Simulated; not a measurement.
# Ag3IS, a composed functional: a self-consistent calculation at fixed positions

Program: an electronic-structure code (development build), plane waves with its own PAW datasets. The cell matches entry 2107121 of the Crystallography Open Database, at 0.987 times its volume per atom.

## Input

Lengths are in Å, energies in eV and positions fractional. Keys for the starting density, mixing and convergence are left out.

```yaml
crystal:
  lattice:
    - [4.860339, 0.0, 0.0]
    - [0.0, 4.860339, 0.0]
    - [0.0, 0.0, 4.860339]
  atoms:
    - { symbol: Ag, position: [0.515, 0.399, 0.016] }
    - { symbol: Ag, position: [0.016, 0.515, 0.399] }
    - { symbol: Ag, position: [0.399, 0.016, 0.515] }
    - { symbol: I, position: [0.0, 0.0, 0.0] }
    - { symbol: S, position: [0.536, 0.536, 0.536] }
kpoints:
  mp_grid: { grid: [4, 4, 4], shift: [0.0, 0.0, 0.0] }
magnetization:
  spin_polarized: false
scf:
  occupations: { method: fermi_dirac, width: 0.0875 }
  lower_state_search: "off"
hamiltonian:
  pseudopotentials: { kind: paw }
  xc: { exchange: r2scan, correlation: pbe }
basis:
  ecutwfc: 500
```

## Result

- Free energy: -31245.0528 eV per cell, -6249.0106 eV per atom (its zero depends on the PAW datasets)
- Energy extrapolated to zero smearing: -31245.0528 eV per cell
- Valence electrons: 80
- k-points at the start of the run: 14
- Spin: not polarised

Electrons near each atom are the smooth valence density's integral over a sphere (radii in Å: Ag 1.40, I 1.40, S 1.32). The spheres may overlap, only waves up to 11 Å⁻¹ are summed, and the values aren't ionic charges.

| Atom | Electrons |
|---|---|
| Ag 1 | 18.01 |
| Ag 2 | 18.01 |
| Ag 3 | 18.01 |
| I 4 | 15.10 |
| S 5 | 5.53 |

Long-wave Fourier components of the smooth valence density, as its integral over the cell times exp(-iG·r), in electrons:

| h k l | d, Å | Re | Im |
|---|---|---|---|
| 0 0 1 | 4.860 | -3.58 | -8.59 |
| 0 1 0 | 4.860 | -3.58 | -8.59 |
| 1 0 0 | 4.860 | -3.58 | -8.59 |
| 0 1 1 | 3.437 | 0.57 | 1.32 |
| 0 1 -1 | 3.437 | 0.74 | -18.4 |
| 1 0 1 | 3.437 | 0.57 | 1.32 |
| 1 0 -1 | 3.437 | 0.74 | 18.4 |
| 1 1 0 | 3.437 | 0.57 | 1.32 |
| 1 -1 0 | 3.437 | 0.74 | -18.4 |
| 1 1 1 | 2.806 | 40.4 | 16.9 |
| 1 1 -1 | 2.806 | 34.8 | 5.92 |
| 1 -1 1 | 2.806 | 34.8 | 5.92 |
| 1 -1 -1 | 2.806 | 34.8 | -5.92 |
| 0 0 2 | 2.430 | 33.6 | 5.32 |

This state isn't known to be the ground state.
